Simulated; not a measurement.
# Y6Ag5Mg6, a composed functional: a self-consistent calculation at fixed positions

Program: an electronic-structure code (development build), plane waves with its own PAW datasets. The cell is a crystal's, with a point defect. It was generated, and needn't be a real material.

## Input

Lengths are in Å, energies in eV and positions fractional. Keys for the starting density, mixing and convergence are left out.

```yaml
crystal:
  lattice:
    - [3.82024, 6.652311, -0.002255]
    - [-3.830908, 6.657064, 4.149886]
    - [-0.000344, -0.002614, 8.303644]
  atoms:
    - { symbol: "Y", position: [0.581662, 0.399059, 0.031535] }
    - { symbol: "Y", position: [0.580482, 0.394116, 0.543794] }
    - { symbol: "Y", position: [0.38251, 0.049051, 0.178904] }
    - { symbol: "Y", position: [0.410317, 0.961483, 0.785964] }
    - { symbol: "Y", position: [0.009178, 0.562119, 0.447081] }
    - { symbol: "Y", position: [0.007772, 0.597777, 0.951762] }
    - { symbol: Ag, position: [0.300113, 0.351397, 0.347207] }
    - { symbol: Ag, position: [0.679226, 0.652781, 0.165121] }
    - { symbol: Ag, position: [0.662272, 0.689747, 0.695916] }
    - { symbol: Ag, position: [0.005382, 0.985576, 0.252728] }
    - { symbol: Ag, position: [0.97812, 0.050241, 0.714748] }
    - { symbol: Mg, position: [0.272638, 0.735092, 0.099758] }
    - { symbol: Mg, position: [0.193197, 0.788953, 0.620716] }
    - { symbol: Mg, position: [0.739325, 0.953508, 0.030624] }
    - { symbol: Mg, position: [0.735685, 0.990924, 0.474842] }
    - { symbol: Mg, position: [0.017009, 0.263112, 0.386067] }
    - { symbol: Mg, position: [0.97244, 0.264487, 0.846269] }
kpoints:
  mp_grid: { grid: [3, 3, 3], shift: [0.5, 0.5, 0.0] }
magnetization:
  spin_polarized: false
scf:
  occupations: { method: fermi_dirac }
  lower_state_search: "off"
hamiltonian:
  pseudopotentials: { kind: paw }
  xc: { exchange: { rpw86: 0.56, rpbe: 0.44 }, correlation: pbe }
basis:
  ecutwfc: 420
```

## Result

- Free energy: -72922.8024 eV per cell, -4289.5766 eV per atom (its zero depends on the PAW datasets)
- Energy extrapolated to zero smearing: -72922.5514 eV per cell
- Valence electrons: 221
- k-points at the start of the run: 14
- Spin: not polarised

Electrons near each atom are the smooth valence density's integral over a sphere (radii in Å: Y 1.40, Ag 1.40, Mg 1.40). The spheres may overlap, only waves up to 11 Å⁻¹ are summed, and the values aren't ionic charges.

| Atom | Electrons |
|---|---|
| Y 1 | 8.76 |
| Y 2 | 8.77 |
| Y 3 | 8.77 |
| Y 4 | 8.89 |
| Y 5 | 8.89 |
| Y 6 | 8.81 |
| Ag 7 | 18.26 |
| Ag 8 | 18.24 |
| Ag 9 | 18.16 |
| Ag 10 | 18.11 |
| Ag 11 | 18.26 |
| Mg 12 | 9.02 |
| Mg 13 | 9.00 |
| Mg 14 | 9.05 |
| Mg 15 | 8.97 |
| Mg 16 | 9.14 |
| Mg 17 | 9.02 |

Long-wave Fourier components of the smooth valence density, as the integral over the cell of the density times exp(-iG·r), in electrons:

| h k l | d, Å | Re | Im |
|---|---|---|---|
| 0 0 1 | 7.041 | -5.71 | -13.0 |
| 0 1 1 | 7.039 | -8.13 | 26.5 |
| 1 1 0 | 6.655 | 6.00 | -15.1 |
| 0 1 0 | 6.638 | 11.8 | 12.6 |
| 1 0 0 | 6.629 | 18.9 | 13.8 |
| 1 0 -1 | 5.636 | 4.72 | 4.80 |
| 1 1 1 | 5.633 | 18.9 | -1.21 |
| 1 1 -1 | 4.304 | -20.9 | -20.5 |
| 1 2 1 | 4.302 | 4.26 | -13.2 |
| 1 -1 -1 | 4.289 | -6.45 | 9.32 |
| 1 0 1 | 4.288 | -24.0 | 12.0 |
| 0 1 2 | 4.152 | 18.8 | -15.5 |
| 0 1 -1 | 3.906 | 10.2 | 6.49 |
| 0 2 1 | 3.905 | 12.2 | -22.4 |

This state isn't known to be the ground state.
